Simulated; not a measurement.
# LiIrF5, r2SCAN: a self-consistent calculation at fixed positions

Program: an electronic-structure code (development build), plane waves with its own PAW datasets. The cell is a crystal's, with a point defect. It was generated, and needn't be a real material.

## Input

Lengths are in Å, energies in eV and positions fractional. Keys for the starting density, mixing and convergence are left out.

```yaml
crystal:
  lattice:
    - [2.538678, 4.534549, -0.072428]
    - [-2.566723, 4.550741, -0.138203]
    - [-2.498351, 1.413181, 4.590873]
  atoms:
    - { symbol: Li, position: [0.491216, 0.018534, 0.455196] }
    - { symbol: Ir, position: [0.031265, 0.958367, 0.029056] }
    - { symbol: F, position: [0.236575, 0.166631, 0.756222] }
    - { symbol: F, position: [0.571678, 0.541928, 0.747337] }
    - { symbol: F, position: [0.800053, 0.849501, 0.217719] }
    - { symbol: F, position: [0.387073, 0.570871, 0.256312] }
    - { symbol: F, position: [0.120849, 0.107708, 0.231796] }
kpoints:
  mp_grid: { grid: [4, 5, 4], shift: [0.0, 0.5, 0.5] }
magnetization:
  spin_polarized: false
scf:
  occupations: { method: fermi_dirac }
  lower_state_search: "off"
hamiltonian:
  pseudopotentials: { kind: paw }
  xc: r2scan
total_charge: 1
basis:
  ecutwfc: 500
```

## Result

- Free energy: -16199.9629 eV per cell, -2314.2804 eV per atom (its zero depends on the PAW datasets)
- Energy extrapolated to zero smearing: -16199.8373 eV per cell
- Valence electrons: 54
- k-points at the start of the run: 40
- Spin: not polarised

Electrons near each atom are the smooth valence density's integral over a sphere (radii in Å: Li 1.40, Ir 1.40, F 0.96). The spheres may overlap, only waves up to 11 Å⁻¹ are summed, and the values aren't ionic charges.

| Atom | Electrons |
|---|---|
| Li 1 | 2.67 |
| Ir 2 | 16.85 |
| F 3 | 6.59 |
| F 4 | 6.55 |
| F 5 | 6.78 |
| F 6 | 6.79 |
| F 7 | 6.77 |

Long-wave Fourier components of the smooth valence density, as its integral over the cell times exp(-iG·r), in electrons:

| h k l | d, Å | Re | Im |
|---|---|---|---|
| 0 0 1 | 4.654 | 12.4 | -8.86 |
| 1 1 0 | 4.377 | 13.1 | -6.52 |
| 1 0 0 | 4.229 | 6.43 | -8.44 |
| 0 1 1 | 4.194 | 19.2 | -5.00 |
| 0 1 0 | 3.837 | 12.9 | 2.73 |
| 1 0 -1 | 3.747 | 13.4 | 6.56 |
| 1 1 1 | 3.727 | 19.8 | -4.20 |
| 1 1 -1 | 2.831 | 2.60 | 4.89 |
| 1 0 1 | 2.743 | 11.6 | -7.91 |
| 0 1 2 | 2.691 | 11.6 | -1.99 |
| 1 2 1 | 2.609 | -0.82 | 5.94 |
| 2 1 0 | 2.597 | -5.49 | -2.45 |
| 1 -1 -1 | 2.552 | 2.52 | -0.26 |
| 0 1 -1 | 2.416 | 0.93 | 8.44 |

This state isn't known to be the ground state.
